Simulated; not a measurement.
# As2Zr2Be2, revPBE: a self-consistent calculation at fixed positions

Program: an electronic-structure code (development build), plane waves with its own PAW datasets. The cell is a known structure type with other elements put in, at an estimated volume, with no exact symmetry. It was generated, and needn't be a real material.

## Input

Lengths are in Å, energies in eV and positions fractional. Keys for the starting density, mixing and convergence are left out.

```yaml
crystal:
  lattice:
    - [4.01826527, -0.0252666, 0.0370562]
    - [-0.0252666, 3.96504392, -0.02478233]
    - [0.06147004, -0.04111058, 6.72381511]
  atoms:
    - { symbol: As, position: [0.005819, 0.505706, 0.775542] }
    - { symbol: As, position: [0.491796, 0.992402, 0.231826] }
    - { symbol: Zr, position: [0.982487, 0.498131, 0.366239] }
    - { symbol: Zr, position: [0.504732, 0.970885, 0.631071] }
    - { symbol: Be, position: [0.040258, 0.005377, 0.006136] }
    - { symbol: Be, position: [0.465632, 0.546445, 0.020345] }
kpoints:
  mp_grid: { grid: [5, 5, 3], shift: [0.0, 0.5, 0.0] }
magnetization:
  spin_polarized: false
scf:
  occupations: { method: methfessel_paxton, width: 0.0926 }
  lower_state_search: "off"
hamiltonian:
  pseudopotentials: { kind: paw }
  xc: revpbe
basis:
  ecutwfc: 420
```

## Result

- Free energy: -18286.3675 eV per cell, -3047.7279 eV per atom (its zero depends on the PAW datasets)
- Energy extrapolated to zero smearing: -18286.3673 eV per cell
- Valence electrons: 58
- k-points at the start of the run: 38
- Spin: not polarised

Electrons near each atom are the smooth valence density's integral over a sphere (radii in Å: As 1.40, Zr 1.40, Be 1.31). The spheres may overlap, only waves up to 11 Å⁻¹ are summed, and the values aren't ionic charges.

| Atom | Electrons |
|---|---|
| As 1 | 14.17 |
| As 2 | 14.27 |
| Zr 3 | 9.98 |
| Zr 4 | 9.97 |
| Be 5 | 1.68 |
| Be 6 | 1.73 |

Long-wave Fourier components of the smooth valence density, as its integral over the cell times exp(-iG·r), in electrons:

| h k l | d, Å | Re | Im |
|---|---|---|---|
| 0 0 1 | 6.723 | -6.95 | -0.47 |
| 1 0 0 | 4.018 | -0.05 | -0.41 |
| 0 1 0 | 3.965 | -0.11 | 2.61 |
| 1 0 1 | 3.477 | 0.84 | 10.5 |
| 0 1 -1 | 3.433 | 0.35 | 11.0 |
| 1 0 -1 | 3.421 | 0.39 | -12.8 |
| 0 1 1 | 3.397 | -1.28 | -12.0 |
| 0 0 2 | 3.361 | -20.4 | 0.69 |
| 1 -1 0 | 2.840 | -29.5 | 0.75 |
| 1 1 0 | 2.804 | -29.1 | -1.95 |
| 1 -1 1 | 2.636 | 3.51 | -0.15 |
| 1 0 2 | 2.602 | -0.38 | 15.2 |
| 1 -1 -1 | 2.596 | 5.62 | -0.41 |
| 1 1 1 | 2.592 | 3.13 | 0.82 |

This state isn't known to be the ground state.
